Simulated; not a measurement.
# Sn2Pt2O7, r2SCAN: a self-consistent calculation at fixed positions

Program: an electronic-structure code (development build), plane waves with its own PAW datasets. The cell is a known structure type with other elements put in, then strained and with its atoms displaced. It was generated, and needn't be a real material.

## Input

Lengths are in Å, energies in eV and positions fractional. Keys for the starting density, mixing and convergence are left out.

```yaml
crystal:
  lattice:
    - [3.478579, 4.516092, -0.001891]
    - [3.48007, -4.517241, 9.1e-05]
    - [1.091902, 0.00088, -4.832981]
  atoms:
    - { symbol: Sn, position: [0.763991, 0.775771, 0.406076] }
    - { symbol: Sn, position: [0.222833, 0.223624, 0.603413] }
    - { symbol: Pt, position: [0.696643, 0.297839, 0.998218] }
    - { symbol: Pt, position: [0.314959, 0.692271, 0.00926] }
    - { symbol: O, position: [0.608388, 0.601037, 0.718228] }
    - { symbol: O, position: [0.392234, 0.39554, 0.285241] }
    - { symbol: O, position: [0.006907, 0.005012, 0.498791] }
    - { symbol: O, position: [0.60272, 0.915715, 0.237843] }
    - { symbol: O, position: [0.069544, 0.389918, 0.797949] }
    - { symbol: O, position: [0.393736, 0.067723, 0.788626] }
    - { symbol: O, position: [0.923163, 0.61776, 0.217004] }
kpoints:
  mp_grid: { grid: [4, 4, 4], shift: [0.0, 0.0, 0.0] }
magnetization:
  spin_polarized: false
scf:
  occupations: { method: cold, width: 0.2189 }
  lower_state_search: "off"
hamiltonian:
  pseudopotentials: { kind: paw }
  xc: r2scan
basis:
  ecutwfc: 500
```

## Result

- Free energy: -41110.9861 eV per cell, -3737.3624 eV per atom (its zero depends on the PAW datasets)
- Energy extrapolated to zero smearing: -41110.9838 eV per cell
- Valence electrons: 106
- k-points at the start of the run: 36
- Spin: not polarised

Electrons near each atom are the smooth valence density's integral over a sphere (radii in Å: Sn 1.40, Pt 1.40, O 0.95). The spheres may overlap, only waves up to 11 Å⁻¹ are summed, and the values aren't ionic charges.

| Atom | Electrons |
|---|---|
| Sn 1 | 15.28 |
| Sn 2 | 14.81 |
| Pt 3 | 16.52 |
| Pt 4 | 16.53 |
| O 5 | 5.84 |
| O 6 | 5.82 |
| O 7 | 6.09 |
| O 8 | 5.97 |
| O 9 | 5.81 |
| O 10 | 5.80 |
| O 11 | 5.81 |

Long-wave Fourier components of the smooth valence density, as its integral over the cell times exp(-iG·r), in electrons:

| h k l | d, Å | Re | Im |
|---|---|---|---|
| 0 1 0 | 5.427 | -7.87 | 0.16 |
| 1 0 0 | 5.425 | -9.81 | 0.44 |
| 0 0 1 | 4.833 | 7.92 | -0.48 |
| 1 -1 0 | 4.517 | 6.93 | 2.02 |
| 1 0 1 | 3.974 | 0.58 | 0.46 |
| 0 1 1 | 3.974 | 2.01 | -0.69 |
| 1 1 0 | 3.394 | -4.83 | -1.79 |
| 0 1 -1 | 3.330 | -29.1 | -1.09 |
| 1 0 -1 | 3.328 | -25.8 | -1.21 |
| 1 -1 1 | 3.301 | -38.9 | 0.52 |
| 1 -1 -1 | 3.299 | -41.2 | 0.22 |
| 1 1 1 | 3.120 | 41.4 | -0.08 |
| 1 -2 0 | 2.753 | 14.9 | -1.51 |
| 2 -1 0 | 2.752 | 15.3 | -1.81 |

This state isn't known to be the ground state.
